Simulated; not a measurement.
# Pd4Sr2O8, a composed functional: a self-consistent calculation at fixed positions

Program: an electronic-structure code (development build), plane waves with its own PAW datasets. The cell is a known structure type with other elements put in, then strained and with its atoms displaced. It was generated, and needn't be a real material.

## Input

Lengths are in Å, energies in eV and positions fractional. Keys for the starting density, mixing and convergence are left out.

```yaml
crystal:
  lattice:
    - [0.021232, 6.246054, -0.110831]
    - [6.091689, 0.021232, 0.002013]
    - [3.054805, 3.224806, -5.153573]
  atoms:
    - { symbol: Pd, position: [0.498525, 0.529823, 0.001669] }
    - { symbol: Pd, position: [0.016679, 0.517274, 0.519426] }
    - { symbol: Pd, position: [0.007398, 0.544088, 0.993068] }
    - { symbol: Pd, position: [0.015123, 0.923452, 0.528774] }
    - { symbol: Sr, position: [0.337333, 0.094478, 0.814316] }
    - { symbol: Sr, position: [0.617209, 0.86122, 0.24737] }
    - { symbol: O, position: [0.352584, 0.484595, 0.360627] }
    - { symbol: O, position: [0.972599, 0.318603, 0.828227] }
    - { symbol: O, position: [0.837509, 0.160889, 0.402202] }
    - { symbol: O, position: [0.70209, 0.846427, 0.830073] }
    - { symbol: O, position: [0.65568, 0.510513, 0.633014] }
    - { symbol: O, position: [0.992557, 0.712794, 0.155796] }
    - { symbol: O, position: [0.232688, 0.810319, 0.622509] }
    - { symbol: O, position: [0.254295, 0.16616, 0.16553] }
kpoints:
  mp_grid: { grid: [4, 4, 4], shift: [0.0, 0.5, 0.5] }
magnetization:
  spin_polarized: false
scf:
  occupations: { method: fermi_dirac }
  lower_state_search: "off"
hamiltonian:
  pseudopotentials: { kind: paw }
  xc: { exchange: rpw86, correlation: lyp }
basis:
  ecutwfc: 420
```

## Result

- Free energy: -39805.5017 eV per cell, -2843.2501 eV per atom (its zero depends on the PAW datasets)
- Energy extrapolated to zero smearing: -39805.2870 eV per cell
- Valence electrons: 140
- k-points at the start of the run: 32
- Spin: not polarised

Electrons near each atom are the smooth valence density's integral over a sphere (radii in Å: Pd 1.40, Sr 1.40, O 0.95). The spheres may overlap, only waves up to 11 Å⁻¹ are summed, and the values aren't ionic charges.

| Atom | Electrons |
|---|---|
| Pd 1 | 17.60 |
| Pd 2 | 18.02 |
| Pd 3 | 17.64 |
| Pd 4 | 18.35 |
| Sr 5 | 8.08 |
| Sr 6 | 8.12 |
| O 7 | 5.69 |
| O 8 | 5.73 |
| O 9 | 5.51 |
| O 10 | 5.79 |
| O 11 | 5.57 |
| O 12 | 5.75 |
| O 13 | 5.80 |
| O 14 | 5.63 |

Long-wave Fourier components of the smooth valence density, as its integral over the cell times exp(-iG·r), in electrons:

| h k l | d, Å | Re | Im |
|---|---|---|---|
| 1 0 1 | 5.410 | -24.5 | 5.14 |
| 1 0 0 | 5.241 | 27.2 | -4.84 |
| 0 1 0 | 5.231 | -24.3 | 17.5 |
| 0 1 1 | 5.227 | -19.2 | -2.26 |
| 0 0 1 | 5.097 | -1.17 | 5.30 |
| 1 1 1 | 4.375 | -5.69 | -5.36 |
| 1 -1 0 | 4.345 | 1.91 | -5.81 |
| 1 1 2 | 3.360 | 13.6 | 6.03 |
| 1 -1 1 | 3.349 | 12.9 | -2.40 |
| 1 1 0 | 3.280 | -6.88 | 4.01 |
| 1 -1 -1 | 3.266 | -3.21 | 7.35 |
| 2 0 1 | 3.122 | 10.0 | 2.47 |
| 0 2 1 | 3.046 | -11.2 | -12.0 |
| 1 0 2 | 3.030 | 18.9 | -9.61 |

This state isn't known to be the ground state.
